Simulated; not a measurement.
# Si4Nb4Ir4, PBE: a self-consistent calculation at fixed positions

Program: an electronic-structure code (development build), plane waves with its own PAW datasets. The cell matches entry 7222610 of the Crystallography Open Database, at 1.024 times its volume per atom.

## Input

Lengths are in Å, energies in eV and positions fractional. Keys for the starting density, mixing and convergence are left out.

```yaml
crystal:
  lattice:
    - [6.464009, 0.0, 0.0]
    - [0.0, 3.825163, 0.0]
    - [0.0, 0.0, 7.335224]
  atoms:
    - { symbol: Si, position: [0.7296, 0.25, 0.3745] }
    - { symbol: Si, position: [0.7704, 0.75, 0.8745] }
    - { symbol: Si, position: [0.2296, 0.25, 0.1255] }
    - { symbol: Si, position: [0.2704, 0.75, 0.6255] }
    - { symbol: Nb, position: [0.976, 0.25, 0.6723] }
    - { symbol: Nb, position: [0.524, 0.75, 0.1723] }
    - { symbol: Nb, position: [0.476, 0.25, 0.8277] }
    - { symbol: Nb, position: [0.024, 0.75, 0.3277] }
    - { symbol: Ir, position: [0.35432, 0.25, 0.43691] }
    - { symbol: Ir, position: [0.14568, 0.75, 0.93691] }
    - { symbol: Ir, position: [0.85432, 0.25, 0.06309] }
    - { symbol: Ir, position: [0.64568, 0.75, 0.56309] }
kpoints:
  mp_grid: { grid: [3, 5, 3], shift: [0.5, 0.0, 0.0] }
magnetization:
  spin_polarized: false
scf:
  occupations: { method: fermi_dirac }
  lower_state_search: "off"
hamiltonian:
  pseudopotentials: { kind: paw }
  xc: pbe
basis:
  ecutwfc: 420
```

## Result

- Free energy: -68504.0437 eV per cell, -5708.6703 eV per atom (its zero depends on the PAW datasets)
- Energy extrapolated to zero smearing: -68503.9801 eV per cell
- Valence electrons: 136
- k-points at the start of the run: 12
- Spin: not polarised

Electrons near each atom are the smooth valence density's integral over a sphere (radii in Å: Si 1.40, Nb 1.40, Ir 1.40). The spheres may overlap, only waves up to 11 Å⁻¹ are summed, and the values aren't ionic charges.

| Atom | Electrons |
|---|---|
| Si 1 | 4.14 |
| Si 2 | 4.14 |
| Si 3 | 4.14 |
| Si 4 | 4.14 |
| Nb 5 | 11.31 |
| Nb 6 | 11.31 |
| Nb 7 | 11.31 |
| Nb 8 | 11.31 |
| Ir 9 | 16.31 |
| Ir 10 | 16.31 |
| Ir 11 | 16.31 |
| Ir 12 | 16.31 |

Long-wave Fourier components of the smooth valence density, as its integral over the cell times exp(-iG·r), in electrons:

| h k l | d, Å | Re | Im |
|---|---|---|---|
| 1 0 1 | 4.850 | 13.3 | 0.00 |
| 1 0 -1 | 4.850 | 13.3 | 0.00 |
| 0 0 2 | 3.668 | 14.7 | 0.00 |
| 0 1 1 | 3.392 | 5.68 | 0.00 |
| 0 1 -1 | 3.392 | -5.68 | 0.00 |
| 2 0 0 | 3.232 | 11.7 | 0.00 |
| 1 0 2 | 3.190 | 22.3 | 0.00 |
| 1 0 -2 | 3.190 | -22.3 | 0.00 |
| 1 1 1 | 3.003 | 24.2 | 0.00 |
| 1 1 -1 | 3.003 | 24.2 | 0.00 |
| 1 -1 1 | 3.003 | -24.2 | 0.00 |
| 1 -1 -1 | 3.003 | -24.2 | 0.00 |
| 2 0 1 | 2.958 | 6.95 | 0.00 |
| 2 0 -1 | 2.958 | -6.95 | 0.00 |

This state isn't known to be the ground state.
